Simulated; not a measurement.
# Sm3Al6Si6, r2SCAN: a self-consistent calculation at fixed positions

Program: an electronic-structure code (development build), plane waves with its own PAW datasets. The cell is a slab in vacuum. It was generated, and needn't be a real material.

## Input

Lengths are in Å, energies in eV and positions fractional. Keys for the starting density, mixing and convergence are left out.

```yaml
crystal:
  lattice:
    - [4.317983, 0.0, 0.0]
    - [-0.10414, 6.958652, 0.0]
    - [0.0, 0.0, 26.73873452]
  atoms:
    - { symbol: Sm, position: [0.827133, 0.006971, 0.35857067] }
    - { symbol: Sm, position: [0.308104, 0.980573, 0.48864416] }
    - { symbol: Sm, position: [0.824735, 0.98432, 0.64195755] }
    - { symbol: Al, position: [0.220306, 0.633892, 0.40990333] }
    - { symbol: Al, position: [0.837424, 0.583507, 0.54401903] }
    - { symbol: Al, position: [0.345267, 0.596026, 0.6694471] }
    - { symbol: Al, position: [0.216393, 0.319704, 0.31789089] }
    - { symbol: Al, position: [0.680347, 0.328843, 0.44415277] }
    - { symbol: Al, position: [0.300787, 0.325924, 0.58993948] }
    - { symbol: Si, position: [0.26244, 0.257513, 0.39796662] }
    - { symbol: Si, position: [0.789413, 0.25567, 0.53642613] }
    - { symbol: Si, position: [0.295931, 0.221435, 0.68210912] }
    - { symbol: Si, position: [0.250029, 0.773677, 0.32549177] }
    - { symbol: Si, position: [0.798907, 0.708903, 0.44704758] }
    - { symbol: Si, position: [0.323567, 0.678545, 0.58295538] }
kpoints:
  mp_grid: { grid: [4, 3, 1], shift: [0.0, 0.0, 0.0] }
magnetization:
  spin_polarized: false
scf:
  occupations: { method: fermi_dirac }
hamiltonian:
  pseudopotentials: { kind: paw }
  xc: r2scan
efield:
  axis: 3
  dipole_correction: true
basis:
  ecutwfc: 500
```

## Result

- Free energy: -31832.9153 eV per cell, -2122.1944 eV per atom (its zero depends on the PAW datasets)
- Energy extrapolated to zero smearing: -31832.6380 eV per cell
- Valence electrons: 90
- k-points at the start of the run: 7
- Spin: not polarised

Electrons near each atom are the smooth valence density's integral over a sphere (radii in Å: Sm 1.40, Al 1.40, Si 1.40). The spheres may overlap, only waves up to 11 Å⁻¹ are summed, and the values aren't ionic charges.

| Atom | Electrons |
|---|---|
| Sm 1 | 13.81 |
| Sm 2 | 13.66 |
| Sm 3 | 13.63 |
| Al 4 | 2.31 |
| Al 5 | 2.19 |
| Al 6 | 1.89 |
| Al 7 | 1.95 |
| Al 8 | 2.16 |
| Al 9 | 2.10 |
| Si 10 | 3.71 |
| Si 11 | 3.45 |
| Si 12 | 3.11 |
| Si 13 | 3.11 |
| Si 14 | 3.50 |
| Si 15 | 3.50 |

Long-wave Fourier components of the smooth valence density, as the integral over the cell of the density times exp(-iG·r), in electrons:

| h k l | d, Å | Re | Im |
|---|---|---|---|
| 0 0 1 | 26.739 | -66.4 | -2.13 |
| 0 0 2 | 13.369 | 17.0 | 3.55 |
| 0 0 3 | 8.913 | 17.7 | -4.01 |
| 0 1 0 | 6.959 | 31.7 | 0.08 |
| 0 1 1 | 6.734 | -22.1 | -2.70 |
| 0 1 -1 | 6.734 | -23.9 | 1.15 |
| 0 0 4 | 6.685 | -17.5 | 3.71 |
| 0 1 2 | 6.173 | 3.86 | 5.01 |
| 0 1 -2 | 6.173 | 3.87 | -1.47 |
| 0 1 3 | 5.485 | 9.22 | -5.28 |
| 0 1 -3 | 5.485 | 12.1 | 2.16 |
| 0 0 5 | 5.348 | -4.22 | -3.08 |
| 0 1 4 | 4.821 | -8.61 | 4.22 |
| 0 1 -4 | 4.821 | -9.94 | -3.18 |

This state isn't known to be the ground state. Spin polarisation was switched off, and a magnetic state may lie much lower.
